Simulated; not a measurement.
# ZrN, r2SCAN: a self-consistent calculation at fixed positions

Program: an electronic-structure code (development build), plane waves with its own PAW datasets. The cell is a known structure type with other elements put in, then strained and with its atoms displaced. It was generated, and needn't be a real material.

## Input

Lengths are in Å, energies in eV and positions fractional. Keys for the starting density, mixing and convergence are left out.

```yaml
crystal:
  lattice:
    - [0.058463, 2.310738, 2.27364]
    - [2.155272, 0.086065, 2.246038]
    - [2.124723, 2.252586, 0.116615]
  atoms:
    - { symbol: Zr, position: [0.972979, 0.047093, 0.000429] }
    - { symbol: "N", position: [0.478429, 0.46527, 0.488254] }
kpoints:
  mp_grid: { grid: [7, 7, 7], shift: [0.0, 0.5, 0.0] }
magnetization:
  spin_polarized: false
scf:
  occupations: { method: cold, width: 0.0734 }
  lower_state_search: "off"
hamiltonian:
  pseudopotentials: { kind: paw }
  xc: r2scan
basis:
  ecutwfc: 500
```

## Result

- Free energy: -4582.3362 eV per cell, -2291.1681 eV per atom (its zero depends on the PAW datasets)
- Energy extrapolated to zero smearing: -4582.3361 eV per cell
- Valence electrons: 17
- k-points at the start of the run: 172
- Spin: not polarised

Electrons near each atom are the smooth valence density's integral over a sphere (radii in Å: Zr 1.40, N 1.02). The spheres may overlap, only waves up to 11 Å⁻¹ are summed, and the values aren't ionic charges.

| Atom | Electrons |
|---|---|
| Zr 1 | 11.01 |
| N 2 | 5.31 |

Long-wave Fourier components of the smooth valence density, as the integral over the cell of the density times exp(-iG·r), in electrons:

| h k l | d, Å | Re | Im |
|---|---|---|---|
| 1 1 1 | 2.618 | 2.19 | -1.96 |
| 1 0 0 | 2.524 | 1.75 | 0.40 |
| 0 1 0 | 2.489 | 1.62 | -2.02 |
| 0 0 1 | 2.441 | 1.68 | -0.23 |
| 1 0 1 | 2.235 | 6.42 | 1.19 |
| 1 1 0 | 2.197 | 6.15 | 0.40 |
| 0 1 1 | 2.109 | 5.61 | -0.33 |
| 2 1 1 | 1.620 | 2.98 | 0.84 |
| 1 2 1 | 1.553 | 2.37 | 0.13 |
| 1 1 2 | 1.542 | 2.54 | 0.41 |
| 1 -1 0 | 1.526 | 2.45 | 0.53 |
| 0 1 -1 | 1.518 | 2.52 | -0.24 |
| 1 0 -1 | 1.492 | 2.34 | 0.27 |
| 2 1 2 | 1.373 | 0.34 | -0.43 |

This state isn't known to be the ground state.
